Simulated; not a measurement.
# SnTbNi, r2SCAN: a self-consistent calculation at fixed positions

Program: an electronic-structure code (development build), plane waves with its own PAW datasets. The cell is a known structure type with other elements put in, at an estimated volume. It was generated, and needn't be a real material.

## Input

Lengths are in Å, energies in eV and positions fractional. Keys for the starting density, mixing and convergence are left out.

```yaml
crystal:
  lattice:
    - [0.0, 3.289234, 3.289234]
    - [3.289234, 0.0, 3.289234]
    - [3.289234, 3.289234, 0.0]
  atoms:
    - { symbol: Sn, position: [0.0, 0.0, 0.0] }
    - { symbol: Tb, position: [0.5, 0.5, 0.5] }
    - { symbol: Ni, position: [0.25, 0.25, 0.25] }
kpoints:
  mp_grid: { grid: [5, 5, 5], shift: [0.0, 0.0, 0.0] }
magnetization:
  spin_polarized: false
scf:
  occupations: { method: fermi_dirac }
  lower_state_search: standard
hamiltonian:
  pseudopotentials: { kind: paw }
  xc: r2scan
basis:
  ecutwfc: 500
```

## Result

- Free energy: -21836.8912 eV per cell, -7278.9637 eV per atom (its zero depends on the PAW datasets)
- Energy extrapolated to zero smearing: -21836.8178 eV per cell
- Valence electrons: 51
- k-points at the start of the run: 63 (the crystal's symmetry wasn't imposed)
- Spin: not polarised

Electrons near each atom are the smooth valence density's integral over a sphere (radii in Å: Sn 1.40, Tb 1.40, Ni 1.38). The spheres may overlap, only waves up to 11 Å⁻¹ are summed, and the values aren't ionic charges.

| Atom | Electrons |
|---|---|
| Sn 1 | 12.26 |
| Tb 2 | 16.75 |
| Ni 3 | 17.61 |

Long-wave Fourier components of the smooth valence density, as the integral over the cell of the density times exp(-iG·r), in electrons:

| h k l | d, Å | Re | Im |
|---|---|---|---|
| 0 1 0 | 3.798 | -3.74 | -15.1 |
| 1 0 0 | 3.798 | -3.74 | -15.1 |
| 0 0 1 | 3.798 | -3.74 | -15.1 |
| 1 1 1 | 3.798 | -3.74 | 15.1 |
| 0 1 1 | 3.289 | 6.89 | 0.00 |
| 1 0 1 | 3.289 | 6.89 | 0.00 |
| 1 1 0 | 3.289 | 6.89 | 0.00 |
| 1 -1 0 | 2.326 | 27.2 | 0.00 |
| 0 1 -1 | 2.326 | 27.2 | 0.00 |
| 1 0 -1 | 2.326 | 27.2 | 0.00 |
| 1 2 1 | 2.326 | 27.2 | 0.00 |
| 2 1 1 | 2.326 | 27.2 | 0.00 |
| 1 1 2 | 2.326 | 27.2 | 0.00 |
| 0 2 1 | 1.984 | -2.49 | 10.3 |

This state isn't known to be the ground state. Spin polarisation was switched off, and a magnetic state may lie much lower.
